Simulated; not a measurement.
# Bi3F6, PBE: a self-consistent calculation at fixed positions

Program: an electronic-structure code (development build), plane waves with its own PAW datasets. The cell is a slab in vacuum. It was generated, and needn't be a real material.

## Input

Lengths are in Å, energies in eV and positions fractional. Keys for the starting density, mixing and convergence are left out.

```yaml
crystal:
  lattice:
    - [5.780848, 0.0, 0.0]
    - [-0.027848, 4.101477, 0.0]
    - [0.0, 0.0, 14.126474]
  atoms:
    - { symbol: Bi, position: [0.735751, 0.797302, 0.06214] }
    - { symbol: Bi, position: [0.241449, 0.247866, 0.221646] }
    - { symbol: Bi, position: [0.760852, 0.775546, 0.360551] }
    - { symbol: F, position: [0.009207, 0.247108, 0.074438] }
    - { symbol: F, position: [0.4842, 0.759108, 0.204053] }
    - { symbol: F, position: [0.0226, 0.220078, 0.35862] }
    - { symbol: F, position: [0.489872, 0.273652, 0.06886] }
    - { symbol: F, position: [0.000855, 0.77681, 0.2177] }
    - { symbol: F, position: [0.544814, 0.235189, 0.361442] }
kpoints:
  mp_grid: { grid: [3, 5, 1], shift: [0.0, 0.0, 0.0] }
magnetization:
  spin_polarized: false
scf:
  occupations: { method: fermi_dirac }
  lower_state_search: "off"
hamiltonian:
  pseudopotentials: { kind: paw }
  xc: pbe
basis:
  ecutwfc: 420
```

## Result

- Free energy: -42037.9775 eV per cell, -4670.8864 eV per atom (its zero depends on the PAW datasets)
- Energy extrapolated to zero smearing: -42037.8864 eV per cell
- Valence electrons: 87
- k-points at the start of the run: 8
- Spin: not polarised

Electrons near each atom are the smooth valence density's integral over a sphere (radii in Å: Bi 1.40, F 0.96). The spheres may overlap, only waves up to 11 Å⁻¹ are summed, and the values aren't ionic charges.

| Atom | Electrons |
|---|---|
| Bi 1 | 12.49 |
| Bi 2 | 12.45 |
| Bi 3 | 12.57 |
| F 4 | 6.64 |
| F 5 | 6.66 |
| F 6 | 6.67 |
| F 7 | 6.64 |
| F 8 | 6.67 |
| F 9 | 6.66 |

Long-wave Fourier components of the smooth valence density, as its integral over the cell times exp(-iG·r), in electrons:

| h k l | d, Å | Re | Im |
|---|---|---|---|
| 0 0 1 | 14.127 | 13.7 | -60.9 |
| 0 0 2 | 7.063 | -11.1 | -4.52 |
| 1 0 0 | 5.781 | 0.61 | 11.5 |
| 1 0 1 | 5.350 | -0.40 | -1.67 |
| 1 0 -1 | 5.350 | -3.75 | 1.15 |
| 0 0 3 | 4.709 | 13.7 | -15.3 |
| 1 0 2 | 4.473 | -10.9 | 17.4 |
| 1 0 -2 | 4.473 | 6.07 | 13.5 |
| 0 1 0 | 4.101 | 7.01 | -2.64 |
| 0 1 1 | 3.939 | -1.21 | -4.31 |
| 0 1 -1 | 3.939 | 1.57 | 5.15 |
| 1 0 3 | 3.651 | 21.9 | 19.2 |
| 1 0 -3 | 3.651 | -20.5 | 15.5 |
| 0 1 2 | 3.547 | 1.41 | -1.27 |

This state isn't known to be the ground state.
